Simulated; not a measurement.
# Os2O4, r2SCAN +U with spin-orbit coupling: a self-consistent calculation at fixed positions

Program: an electronic-structure code (development build), plane waves with its own PAW datasets. The cell is a known structure type with other elements put in, at an estimated volume. It was generated, and needn't be a real material.

## Input

Lengths are in Å, energies in eV and positions fractional. Keys for the starting density, mixing and convergence are left out.

```yaml
crystal:
  lattice:
    - [4.62137024, 0.0, 0.0]
    - [0.0, 4.62137024, 0.0]
    - [0.0, 0.0, 3.03786548]
  atoms:
    - { symbol: Os, position: [0.0, 0.0, 0.0] }
    - { symbol: Os, position: [0.5, 0.5, 0.5] }
    - { symbol: O, position: [0.304, 0.304, 0.0] }
    - { symbol: O, position: [0.696, 0.696, 0.0] }
    - { symbol: O, position: [0.804, 0.196, 0.5] }
    - { symbol: O, position: [0.196, 0.804, 0.5] }
kpoints:
  mp_grid: { grid: [4, 4, 6], shift: [0.5, 0.5, 0.0] }
magnetization:
  noncollinear: true
  spin_orbit: true
scf:
  occupations: { method: gaussian, width: 0.0324 }
hamiltonian:
  pseudopotentials: { kind: paw_fr }
  xc: r2scan
  hubbard:
    projectors: all-electron-ortho-atomic
    sites: [{ species: Os, l: d, u_eff: 1.76 }]
basis:
  ecutwfc: 500
```

## Result

- Free energy: -25012.7713 eV per cell, -4168.7952 eV per atom (its zero depends on the PAW datasets)
- Energy extrapolated to zero smearing: -25012.7702 eV per cell
- Valence electrons: 56
- k-points at the start of the run: 12
- Spin: spinor wavefunctions, with every site's spin moment under 0.01 μB

Electrons near each atom are the smooth valence density's integral over a sphere (radii in Å: Os 1.40, O 0.95). The spheres may overlap, only waves up to 11 Å⁻¹ are summed, and the values aren't ionic charges.

| Atom | Electrons |
|---|---|
| Os 1 | 15.43 |
| Os 2 | 15.43 |
| O 3 | 5.83 |
| O 4 | 5.83 |
| O 5 | 5.83 |
| O 6 | 5.83 |

Eigenvalues of the Hubbard occupation matrices (spin and orbital together):

- Os 1 5d: 0.36 0.36 0.38 0.38 0.49 0.49 0.84 0.84 0.97 0.97
- Os 2 5d: 0.36 0.36 0.38 0.38 0.49 0.49 0.84 0.84 0.97 0.97

Long-wave Fourier components of the smooth valence density, as its integral over the cell times exp(-iG·r), in electrons:

| h k l | d, Å | Re | Im |
|---|---|---|---|
| 1 1 0 | 3.268 | 21.4 | 0.00 |
| 1 -1 0 | 3.268 | 21.4 | 0.00 |
| 0 1 1 | 2.538 | 9.64 | 0.00 |
| 0 1 -1 | 2.538 | 9.64 | 0.00 |
| 1 0 1 | 2.538 | 9.64 | 0.00 |
| 1 0 -1 | 2.538 | 9.64 | 0.00 |
| 0 2 0 | 2.311 | 2.05 | 0.00 |
| 2 0 0 | 2.311 | 2.05 | 0.00 |
| 1 1 1 | 2.225 | -12.1 | 0.00 |
| 1 1 -1 | 2.225 | -12.1 | 0.00 |
| 1 -1 1 | 2.225 | 12.1 | 0.00 |
| 1 -1 -1 | 2.225 | 12.1 | 0.00 |
| 1 2 0 | 2.067 | 7.56 | 0.00 |
| 1 -2 0 | 2.067 | -7.56 | 0.00 |

A later search on this cell and these settings reached a state 53 meV per atom lower, so the state above isn't the ground state.
